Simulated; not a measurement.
# N6Mg6B2, r2SCAN: a self-consistent calculation at fixed positions

Program: an electronic-structure code (development build), plane waves with its own PAW datasets. The cell is disordered. It was generated, and needn't be a real material.

## Input

Lengths are in Å, energies in eV and positions fractional. Keys for the starting density, mixing and convergence are left out.

```yaml
crystal:
  lattice:
    - [5.476614, 0.051318, 0.02757]
    - [-0.431283, 4.712702, 0.541399]
    - [0.898674, 0.299292, 6.921388]
  atoms:
    - { symbol: "N", position: [0.665709, 0.921612, 0.708689] }
    - { symbol: "N", position: [0.390413, 0.778011, 0.612266] }
    - { symbol: "N", position: [0.655092, 0.906343, 0.049672] }
    - { symbol: "N", position: [0.068504, 0.901829, 0.658012] }
    - { symbol: "N", position: [0.932187, 0.653523, 0.123556] }
    - { symbol: "N", position: [0.957729, 0.0441, 0.104629] }
    - { symbol: Mg, position: [0.2874, 0.883862, 0.919789] }
    - { symbol: Mg, position: [0.441559, 0.302349, 0.605721] }
    - { symbol: Mg, position: [0.830294, 0.703192, 0.450787] }
    - { symbol: Mg, position: [0.308208, 0.905837, 0.304538] }
    - { symbol: Mg, position: [0.533605, 0.443654, 0.199412] }
    - { symbol: Mg, position: [0.948933, 0.309769, 0.777302] }
    - { symbol: B, position: [0.041889, 0.22818, 0.44246] }
    - { symbol: B, position: [0.167995, 0.39445, 0.045734] }
kpoints:
  mp_grid: { grid: [4, 4, 3], shift: [0.5, 0.0, 0.0] }
magnetization:
  spin_polarized: false
scf:
  occupations: { method: fermi_dirac }
  lower_state_search: "off"
hamiltonian:
  pseudopotentials: { kind: paw }
  xc: r2scan
basis:
  ecutwfc: 500
```

## Result

- Free energy: -14164.6749 eV per cell, -1011.7625 eV per atom (its zero depends on the PAW datasets)
- Energy extrapolated to zero smearing: -14164.5927 eV per cell
- Valence electrons: 96
- k-points at the start of the run: 24
- Spin: not polarised

Electrons near each atom are the smooth valence density's integral over a sphere (radii in Å: N 1.02, Mg 1.40, B 1.15). The spheres may overlap, only waves up to 11 Å⁻¹ are summed, and the values aren't ionic charges.

| Atom | Electrons |
|---|---|
| N 1 | 4.53 |
| N 2 | 4.63 |
| N 3 | 4.53 |
| N 4 | 4.60 |
| N 5 | 4.60 |
| N 6 | 4.59 |
| Mg 7 | 9.19 |
| Mg 8 | 9.05 |
| Mg 9 | 9.05 |
| Mg 10 | 9.09 |
| Mg 11 | 9.09 |
| Mg 12 | 8.96 |
| B 13 | 2.35 |
| B 14 | 2.49 |

Long-wave Fourier components of the smooth valence density, as the integral over the cell of the density times exp(-iG·r), in electrons:

| h k l | d, Å | Re | Im |
|---|---|---|---|
| 0 0 1 | 6.838 | -2.36 | 1.24 |
| 1 0 0 | 5.399 | -1.77 | -4.35 |
| 0 1 0 | 4.689 | 8.83 | 9.61 |
| 1 0 1 | 4.579 | 5.67 | 3.15 |
| 0 1 1 | 4.184 | 12.2 | 4.68 |
| 1 0 -1 | 3.963 | 2.21 | -6.59 |
| 1 -1 0 | 3.734 | 1.69 | -9.88 |
| 0 1 -1 | 3.613 | -3.80 | -5.64 |
| 0 0 2 | 3.419 | -4.49 | -11.6 |
| 1 1 0 | 3.374 | 2.14 | -9.37 |
| 1 -1 -1 | 3.308 | 3.29 | 17.0 |
| 1 1 1 | 3.306 | 6.84 | -7.78 |
| 1 -1 1 | 3.247 | -19.0 | -0.04 |
| 1 0 2 | 3.103 | 7.86 | 9.45 |

This state isn't known to be the ground state.
